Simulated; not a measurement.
# NaAu2Rh, PBEsol: a self-consistent calculation at fixed positions

Program: an electronic-structure code (development build), plane waves with its own PAW datasets. The cell is a known structure type with other elements put in, at an estimated volume. It was generated, and needn't be a real material.

## Input

Lengths are in Å, energies in eV and positions fractional. Keys for the starting density, mixing and convergence are left out.

```yaml
crystal:
  lattice:
    - [3.48118, 0.0, 0.0]
    - [-1.74059, 3.014793, 0.0]
    - [0.0, -2.009858, 5.817698]
  atoms:
    - { symbol: Na, position: [0.0, 0.0, 0.0] }
    - { symbol: Au, position: [0.234, 0.468, 0.702] }
    - { symbol: Au, position: [0.766, 0.532, 0.298] }
    - { symbol: Rh, position: [0.5, 0.0, 0.5] }
kpoints:
  mp_grid: { grid: [6, 6, 3], shift: [0.0, 0.5, 0.5] }
magnetization:
  spin_polarized: false
scf:
  occupations: { method: cold, width: 0.1561 }
  lower_state_search: "off"
hamiltonian:
  pseudopotentials: { kind: paw }
  xc: pbesol
basis:
  ecutwfc: 420
```

## Result

- Free energy: -33823.4687 eV per cell, -8455.8672 eV per atom (its zero depends on the PAW datasets)
- Energy extrapolated to zero smearing: -33823.4696 eV per cell
- Valence electrons: 64
- k-points at the start of the run: 33
- Spin: not polarised

Electrons near each atom are the smooth valence density's integral over a sphere (radii in Å: Na 1.40, Au 1.40, Rh 1.40). The spheres may overlap, only waves up to 11 Å⁻¹ are summed, and the values aren't ionic charges.

| Atom | Electrons |
|---|---|
| Na 1 | 8.77 |
| Au 2 | 18.43 |
| Au 3 | 18.43 |
| Rh 4 | 17.42 |

Long-wave Fourier components of the smooth valence density, as its integral over the cell times exp(-iG·r), in electrons:

| h k l | d, Å | Re | Im |
|---|---|---|---|
| 0 0 1 | 5.818 | -16.6 | 0.00 |
| 0 1 -1 | 2.971 | -1.70 | 0.00 |
| 1 0 0 | 2.971 | -1.71 | 0.00 |
| 1 -1 0 | 2.971 | -1.71 | 0.00 |
| 0 0 2 | 2.909 | -1.75 | 0.00 |
| 0 1 0 | 2.849 | -5.12 | 0.00 |
| 1 0 -1 | 2.849 | -5.12 | 0.00 |
| 1 -1 1 | 2.849 | -5.12 | 0.00 |
| 0 1 -2 | 2.480 | 32.6 | 0.00 |
| 1 0 1 | 2.480 | 32.6 | 0.00 |
| 1 -1 -1 | 2.480 | 32.6 | 0.00 |
| 0 1 1 | 2.282 | 6.05 | 0.00 |
| 1 0 -2 | 2.282 | 6.06 | 0.00 |
| 1 -1 2 | 2.282 | 6.06 | 0.00 |

This state isn't known to be the ground state.
